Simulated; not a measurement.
# Fe2Bi4, HSE06: a self-consistent calculation at fixed positions

Program: an electronic-structure code (development build), plane waves with its own PAW datasets. The cell is a known structure type with other elements put in, at an estimated volume. It was generated, and needn't be a real material.

## Input

Lengths are in Å, energies in eV and positions fractional. Keys for the starting density, mixing and convergence are left out.

```yaml
crystal:
  lattice:
    - [-3.117215, 3.117215, 2.666554]
    - [3.117215, -3.117215, 2.666554]
    - [3.117215, 3.117215, -2.666554]
  atoms:
    - { symbol: Fe, position: [0.25, 0.25, 0.0], spin: 4.0 }
    - { symbol: Fe, position: [0.75, 0.75, 0.0], spin: 4.0 }
    - { symbol: Bi, position: [0.6529, 0.1529, 0.8058] }
    - { symbol: Bi, position: [0.1529, 0.3471, 0.5] }
    - { symbol: Bi, position: [0.3471, 0.8471, 0.1942] }
    - { symbol: Bi, position: [0.8471, 0.6529, 0.5] }
kpoints:
  mp_grid: { grid: [5, 5, 4], shift: [0, 0, 0] }
magnetization:
  spin_polarized: true
scf:
  occupations: { method: gaussian, width: 0.0245 }
hamiltonian:
  pseudopotentials: { kind: paw }
  xc: hse06
basis:
  ecutwfc: 420
```

## Result

- Free energy: -58553.4396 eV per cell, -9758.9066 eV per atom (its zero depends on the PAW datasets)
- Energy extrapolated to zero smearing: -58553.4393 eV per cell
- Valence electrons: 92
- k-points at the start of the run: 33
- Spin: collinear
- Total spin moment of the cell: about 5.0 μB

Electrons near each atom are the smooth valence density's integral over a sphere (radii in Å: Fe 1.40, Bi 1.40). The spheres may overlap, only waves up to 11 Å⁻¹ are summed, and the values aren't ionic charges. The spin moments are the program's own, from other spheres that don't overlap.

| Atom | Electrons | Spin moment, μB |
|---|---|---|
| Fe 1 | 15.93 | 2.73 |
| Fe 2 | 15.93 | 2.73 |
| Bi 3 | 13.23 | -0.02 |
| Bi 4 | 13.22 | -0.02 |
| Bi 5 | 13.23 | -0.02 |
| Bi 6 | 13.22 | -0.02 |

Long-wave Fourier components of the smooth valence density, as the integral over the cell of the density times exp(-iG·r), in electrons:

| h k l | d, Å | Re | Im |
|---|---|---|---|
| 0 0 1 | 4.408 | 12.9 | 0.00 |
| 1 -1 0 | 4.408 | 12.9 | 0.00 |
| 1 -1 1 | 3.117 | 12.1 | 0.00 |
| 1 -1 -1 | 3.117 | 12.1 | 0.00 |
| 1 1 -1 | 2.667 | 6.11 | 0.00 |
| 0 1 1 | 2.471 | 19.1 | 0.00 |
| 0 1 -2 | 2.471 | -19.1 | 0.00 |
| 1 0 1 | 2.471 | -19.1 | 0.00 |
| 1 0 -2 | 2.471 | 19.1 | 0.00 |
| 1 -2 0 | 2.471 | -19.1 | 0.00 |
| 1 -2 1 | 2.471 | 19.1 | 0.00 |
| 2 -1 0 | 2.471 | 19.1 | 0.00 |
| 2 -1 -1 | 2.471 | -19.1 | 0.00 |
| 0 2 -1 | 2.282 | -26.2 | 0.00 |

This state isn't known to be the ground state.
